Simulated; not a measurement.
# YAu, a composed functional: a self-consistent calculation at fixed positions

Program: an electronic-structure code (development build), plane waves with its own PAW datasets. The cell is a known structure type with other elements put in, then strained and with its atoms displaced. It was generated, and needn't be a real material.

## Input

Lengths are in Å, energies in eV and positions fractional. Keys for the starting density, mixing and convergence are left out.

```yaml
crystal:
  lattice:
    - [0.018325, 2.840608, 2.865573]
    - [2.882166, 0.011, 2.872897]
    - [2.873218, 2.838984, 0.019948]
  atoms:
    - { symbol: "Y", position: [0.015999, 0.017739, 0.991099] }
    - { symbol: Au, position: [0.522125, 0.503914, 0.494838] }
kpoints:
  mp_grid: { grid: [6, 6, 6], shift: [0.0, 0.0, 0.5] }
magnetization:
  spin_polarized: false
scf:
  occupations: { method: fermi_dirac }
  lower_state_search: "off"
hamiltonian:
  pseudopotentials: { kind: paw }
  xc: { exchange: r2scan, correlation: pbe }
basis:
  ecutwfc: 500
```

## Result

- Free energy: -17022.2031 eV per cell, -8511.1015 eV per atom (its zero depends on the PAW datasets)
- Energy extrapolated to zero smearing: -17022.1772 eV per cell
- Valence electrons: 30
- k-points at the start of the run: 108
- Spin: not polarised

Electrons near each atom are the smooth valence density's integral over a sphere (radii in Å: Y 1.40, Au 1.40). The spheres may overlap, only waves up to 11 Å⁻¹ are summed, and the values aren't ionic charges.

| Atom | Electrons |
|---|---|
| Y 1 | 8.90 |
| Au 2 | 18.08 |

Long-wave Fourier components of the smooth valence density, as the integral over the cell of the density times exp(-iG·r), in electrons:

| h k l | d, Å | Re | Im |
|---|---|---|---|
| 1 1 1 | 3.314 | -6.90 | 0.76 |
| 0 1 0 | 3.297 | -6.95 | -0.34 |
| 1 0 0 | 3.286 | -6.81 | 1.18 |
| 0 0 1 | 3.284 | -6.91 | -0.09 |
| 0 1 1 | 2.868 | 16.1 | -0.18 |
| 1 1 0 | 2.859 | 15.8 | -2.85 |
| 1 0 1 | 2.834 | 15.9 | -1.40 |
| 1 2 1 | 2.035 | 10.0 | -1.90 |
| 1 1 2 | 2.019 | 10.0 | -1.00 |
| 2 1 1 | 2.017 | 9.70 | -2.64 |
| 1 0 -1 | 2.015 | 9.89 | -1.67 |
| 1 -1 0 | 2.013 | 9.97 | -0.78 |
| 0 1 -1 | 2.008 | 9.92 | -0.88 |
| 1 2 2 | 1.734 | -3.27 | 0.23 |

This state isn't known to be the ground state.
